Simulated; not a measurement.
# BaSm2CoO5, a composed functional: a self-consistent calculation at fixed positions

Program: an electronic-structure code (development build), plane waves with its own PAW datasets. The cell is strained, with displaced atoms. It was generated, and needn't be a real material.

## Input

Lengths are in Å, energies in eV and positions fractional. Keys for the starting density, mixing and convergence are left out.

```yaml
crystal:
  lattice:
    - [0.135627, 5.939597, 0.057974]
    - [3.819177, 0.087033, 0.010177]
    - [1.961681, 2.955847, -5.812989]
  atoms:
    - { symbol: Ba, position: [0.990388, 0.952791, 0.01091] }
    - { symbol: Sm, position: [0.726835, 0.174428, 0.555161] }
    - { symbol: Sm, position: [0.281562, 0.825584, 0.397941] }
    - { symbol: Co, position: [0.486447, 0.486087, 0.974099] }
    - { symbol: O, position: [0.519425, 0.985085, 0.999863] }
    - { symbol: O, position: [0.111799, 0.407734, 0.285812] }
    - { symbol: O, position: [0.604513, 0.346176, 0.270173] }
    - { symbol: O, position: [0.887428, 0.605792, 0.707288] }
    - { symbol: O, position: [0.41293, 0.620791, 0.676827] }
kpoints:
  mp_grid: { grid: [4, 5, 3], shift: [0.5, 0.0, 0.0] }
magnetization:
  spin_polarized: false
scf:
  occupations: { method: fermi_dirac }
  lower_state_search: "off"
hamiltonian:
  pseudopotentials: { kind: paw }
  xc: { exchange: { rpw86: 0.78, slater: 0.22 }, correlation: pbe }
basis:
  ecutwfc: 420
```

## Result

- Free energy: -30374.2103 eV per cell, -3374.9123 eV per atom (its zero depends on the PAW datasets)
- Energy extrapolated to zero smearing: -30373.4612 eV per cell
- Valence electrons: 89
- k-points at the start of the run: 30
- Spin: not polarised

Electrons near each atom are the smooth valence density's integral over a sphere (radii in Å: Ba 1.40, Sm 1.40, Co 1.39, O 0.95). The spheres may overlap, only waves up to 11 Å⁻¹ are summed, and the values aren't ionic charges.

| Atom | Electrons |
|---|---|
| Ba 1 | 7.37 |
| Sm 2 | 13.80 |
| Sm 3 | 13.80 |
| Co 4 | 16.81 |
| O 5 | 5.68 |
| O 6 | 5.66 |
| O 7 | 5.59 |
| O 8 | 5.58 |
| O 9 | 5.59 |

Long-wave Fourier components of the smooth valence density, as its integral over the cell times exp(-iG·r), in electrons:

| h k l | d, Å | Re | Im |
|---|---|---|---|
| 0 0 1 | 5.846 | -0.77 | -1.96 |
| 1 0 0 | 5.334 | -18.9 | 0.47 |
| 1 0 1 | 5.251 | -21.8 | -3.27 |
| 0 1 0 | 3.633 | -9.49 | 0.31 |
| 0 1 1 | 3.623 | -12.2 | -3.17 |
| 1 0 -1 | 3.287 | -0.91 | 0.61 |
| 1 1 1 | 3.278 | -4.35 | 3.18 |
| 1 0 2 | 3.229 | 0.34 | -0.53 |
| 1 -1 0 | 3.145 | -6.80 | 0.30 |
| 2 0 1 | 2.967 | 18.3 | 4.04 |
| 0 0 2 | 2.923 | 13.5 | 3.47 |
| 1 1 0 | 2.878 | 23.7 | 3.78 |
| 1 1 2 | 2.842 | 24.0 | 7.69 |
| 1 -1 -1 | 2.777 | 26.1 | -6.98 |

This state isn't known to be the ground state.
